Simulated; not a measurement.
# RbNdS2, a composed functional: a self-consistent calculation at fixed positions

Program: an electronic-structure code (development build), plane waves with its own PAW datasets. The cell is a known structure type with other elements put in, then strained and with its atoms displaced. It was generated, and needn't be a real material.

## Input

Lengths are in Å, energies in eV and positions fractional. Keys for the starting density, mixing and convergence are left out.

```yaml
crystal:
  lattice:
    - [4.063824, 0.004785, -0.030613]
    - [-2.027768, 3.355489, 0.060603]
    - [-2.087498, 1.214238, 7.441312]
  atoms:
    - { symbol: Rb, position: [0.01294, 0.027814, 0.001834] }
    - { symbol: Nd, position: [0.483466, 0.493264, 0.511786] }
    - { symbol: S, position: [0.259094, 0.796876, 0.677923] }
    - { symbol: S, position: [0.821187, 0.267236, 0.301664] }
kpoints:
  mp_grid: { grid: [5, 5, 3], shift: [0.5, 0.0, 0.0] }
magnetization:
  spin_polarized: false
scf:
  occupations: { method: fermi_dirac }
  lower_state_search: "off"
hamiltonian:
  pseudopotentials: { kind: paw }
  xc: { exchange: { b88: 0.61, rpw86: 0.39 }, correlation: pbe }
basis:
  ecutwfc: 420
```

## Result

- Free energy: -12484.0535 eV per cell, -3121.0134 eV per atom (its zero depends on the PAW datasets)
- Energy extrapolated to zero smearing: -12483.7741 eV per cell
- Valence electrons: 35
- k-points at the start of the run: 38
- Spin: not polarised

Electrons near each atom are the smooth valence density's integral over a sphere (radii in Å: Rb 1.40, Nd 1.40, S 1.32). The spheres may overlap, only waves up to 11 Å⁻¹ are summed, and the values aren't ionic charges.

| Atom | Electrons |
|---|---|
| Rb 1 | 7.51 |
| Nd 2 | 11.75 |
| S 3 | 5.58 |
| S 4 | 5.44 |

Long-wave Fourier components of the smooth valence density, as its integral over the cell times exp(-iG·r), in electrons:

| h k l | d, Å | Re | Im |
|---|---|---|---|
| 0 0 1 | 7.408 | -8.44 | 0.50 |
| 0 0 2 | 3.704 | 8.18 | -2.02 |
| 1 -1 -1 | 3.445 | -2.02 | -0.61 |
| 1 0 0 | 3.439 | -1.44 | -1.54 |
| 1 0 -1 | 3.321 | 6.04 | 2.96 |
| 0 1 0 | 3.306 | -2.08 | -1.27 |
| 1 -1 0 | 3.289 | 5.94 | 1.21 |
| 0 1 1 | 3.237 | 5.89 | -0.25 |
| 1 -1 -2 | 2.981 | 15.2 | 0.97 |
| 1 0 1 | 2.951 | 14.8 | -1.02 |
| 0 1 -1 | 2.840 | 14.1 | -1.09 |
| 1 0 -2 | 2.739 | 0.36 | -2.64 |
| 0 1 2 | 2.714 | 0.64 | -0.32 |
| 1 -1 1 | 2.701 | 0.65 | 0.40 |

This state isn't known to be the ground state.
